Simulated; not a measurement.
# Ca2Ni2Ge2H2, PBE: a self-consistent calculation at fixed positions

Program: an electronic-structure code (development build), plane waves with its own PAW datasets. The cell matches entry 4118244 of the Crystallography Open Database, at 0.988 times its volume per atom.

## Input

Lengths are in Å, energies in eV and positions fractional. Keys for the starting density, mixing and convergence are left out.

```yaml
crystal:
  lattice:
    - [3.988193, 0.0, 0.0]
    - [0.0, 3.988193, 0.0]
    - [0.0, 0.0, 7.734761]
  atoms:
    - { symbol: Ca, position: [0.25, 0.25, 0.1507] }
    - { symbol: Ca, position: [0.75, 0.75, 0.8493] }
    - { symbol: Ni, position: [0.75, 0.25, 0.5] }
    - { symbol: Ni, position: [0.25, 0.75, 0.5] }
    - { symbol: Ge, position: [0.25, 0.25, 0.6605] }
    - { symbol: Ge, position: [0.75, 0.75, 0.3395] }
    - { symbol: H, position: [0.75, 0.25, 0.0] }
    - { symbol: H, position: [0.25, 0.75, 0.0] }
kpoints:
  mp_grid: { grid: [5, 5, 3], shift: [0.0, 0.0, 0.0] }
magnetization:
  spin_polarized: false
scf:
  occupations: { method: fermi_dirac }
  lower_state_search: "off"
hamiltonian:
  pseudopotentials: { kind: paw }
  xc: pbe
basis:
  ecutwfc: 420
```

## Result

- Free energy: -23939.1066 eV per cell, -2992.3883 eV per atom (its zero depends on the PAW datasets)
- Energy extrapolated to zero smearing: -23939.0490 eV per cell
- Valence electrons: 86
- k-points at the start of the run: 12
- Spin: not polarised

Electrons near each atom are the smooth valence density's integral over a sphere (radii in Å: Ca 1.40, Ni 1.38, Ge 1.40, H 0.66). The spheres may overlap, only waves up to 11 Å⁻¹ are summed, and the values aren't ionic charges.

| Atom | Electrons |
|---|---|
| Ca 1 | 8.47 |
| Ca 2 | 8.47 |
| Ni 3 | 17.76 |
| Ni 4 | 17.76 |
| Ge 5 | 13.14 |
| Ge 6 | 13.14 |
| H 7 | 0.66 |
| H 8 | 0.66 |

Long-wave Fourier components of the smooth valence density, as its integral over the cell times exp(-iG·r), in electrons:

| h k l | d, Å | Re | Im |
|---|---|---|---|
| 0 0 1 | 7.735 | -35.9 | 0.00 |
| 0 0 2 | 3.867 | 18.1 | 0.00 |
| 0 1 1 | 3.545 | 7.53 | 0.00 |
| 0 1 -1 | 3.545 | -7.53 | 0.00 |
| 1 0 1 | 3.545 | 7.53 | 0.00 |
| 1 0 -1 | 3.545 | -7.53 | 0.00 |
| 1 1 0 | 2.820 | -1.39 | 0.00 |
| 1 -1 0 | 2.820 | 1.39 | 0.00 |
| 0 1 2 | 2.776 | -26.6 | 0.00 |
| 0 1 -2 | 2.776 | 26.6 | 0.00 |
| 1 0 2 | 2.776 | -26.6 | 0.00 |
| 1 0 -2 | 2.776 | 26.6 | 0.00 |
| 1 1 1 | 2.650 | -20.4 | 0.00 |
| 1 1 -1 | 2.650 | -20.4 | 0.00 |

This state isn't known to be the ground state.
